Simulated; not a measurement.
# PCa3Cl3I2Na2O4F4, PBE: a self-consistent calculation at fixed positions

Program: an electronic-structure code (development build), plane waves with its own PAW datasets. The cell is a stack of two films. It was generated, and needn't be a real material.

## Input

Lengths are in Å, energies in eV and positions fractional. Keys for the starting density, mixing and convergence are left out.

```yaml
crystal:
  lattice:
    - [7.6756, -0.000166, 0.002078]
    - [-0.000115, 5.359038, -0.005034]
    - [0.00263, -0.009156, 9.714396]
  atoms:
    - { symbol: P, position: [0.517006, 0.412172, 0.331405] }
    - { symbol: Ca, position: [0.54645, 0.897694, 0.336498] }
    - { symbol: Ca, position: [0.819961, 0.416935, 0.107211] }
    - { symbol: Ca, position: [0.303248, 0.411612, 0.113905] }
    - { symbol: Cl, position: [0.047467, 0.388869, 0.367541] }
    - { symbol: Cl, position: [0.304714, 0.878049, 0.122694] }
    - { symbol: Cl, position: [0.80442, 0.904183, 0.135022] }
    - { symbol: I, position: [0.369922, 0.406683, 0.521831] }
    - { symbol: I, position: [0.862526, 0.395863, 0.574552] }
    - { symbol: Na, position: [0.652092, 0.877535, 0.78241] }
    - { symbol: Na, position: [0.117381, 0.848839, 0.805845] }
    - { symbol: O, position: [0.566176, 0.586236, 0.952724] }
    - { symbol: O, position: [0.055851, 0.196121, 0.650058] }
    - { symbol: O, position: [0.67355, 0.235069, 0.645225] }
    - { symbol: O, position: [0.190209, 0.554358, 0.929917] }
    - { symbol: F, position: [0.348079, 0.163799, 0.878182] }
    - { symbol: F, position: [0.883693, 0.664155, 0.717097] }
    - { symbol: F, position: [0.855972, 0.06421, 0.92403] }
    - { symbol: F, position: [0.345042, 0.758528, 0.68068] }
kpoints:
  mp_grid: { grid: [3, 4, 2], shift: [0.0, 0.5, 0.5] }
magnetization:
  spin_polarized: false
scf:
  occupations: { method: fermi_dirac }
  lower_state_search: "off"
hamiltonian:
  pseudopotentials: { kind: paw }
  xc: pbe
basis:
  ecutwfc: 420
```

## Result

- Free energy: -32944.0575 eV per cell, -1733.8978 eV per atom (its zero depends on the PAW datasets)
- Energy extrapolated to zero smearing: -32943.7775 eV per cell
- Valence electrons: 160
- k-points at the start of the run: 12
- Spin: not polarised

Electrons near each atom are the smooth valence density's integral over a sphere (radii in Å: P 1.39, Ca 1.40, Cl 1.28, I 1.40, Na 1.40, O 0.95, F 0.96). The spheres may overlap, only waves up to 11 Å⁻¹ are summed, and the values aren't ionic charges.

| Atom | Electrons |
|---|---|
| P 1 | 4.91 |
| Ca 2 | 8.49 |
| Ca 3 | 8.33 |
| Ca 4 | 8.65 |
| Cl 5 | 6.28 |
| Cl 6 | 6.23 |
| Cl 7 | 6.24 |
| I 8 | 15.16 |
| I 9 | 15.50 |
| Na 10 | 8.34 |
| Na 11 | 8.52 |
| O 12 | 5.29 |
| O 13 | 5.49 |
| O 14 | 5.65 |
| O 15 | 5.36 |
| F 16 | 6.53 |
| F 17 | 6.71 |
| F 18 | 6.65 |
| F 19 | 6.61 |

Long-wave Fourier components of the smooth valence density, as its integral over the cell times exp(-iG·r), in electrons:

| h k l | d, Å | Re | Im |
|---|---|---|---|
| 0 0 1 | 9.714 | -2.42 | 22.6 |
| 1 0 0 | 7.676 | -4.18 | 0.85 |
| 1 0 1 | 6.024 | -0.41 | 8.94 |
| 1 0 -1 | 6.021 | 4.69 | -14.2 |
| 0 1 0 | 5.359 | -19.2 | -7.96 |
| 0 0 2 | 4.857 | 2.74 | -15.4 |
| 0 1 -1 | 4.696 | 23.7 | 11.3 |
| 0 1 1 | 4.689 | 11.6 | 24.4 |
| 1 -1 0 | 4.394 | -4.47 | 13.7 |
| 1 1 0 | 4.394 | -1.42 | 0.29 |
| 1 0 2 | 4.105 | 5.81 | -15.6 |
| 1 0 -2 | 4.103 | -11.7 | 3.55 |
| 1 -1 1 | 4.006 | 16.7 | -3.68 |
| 1 1 -1 | 4.005 | 3.74 | -0.21 |

This state isn't known to be the ground state.
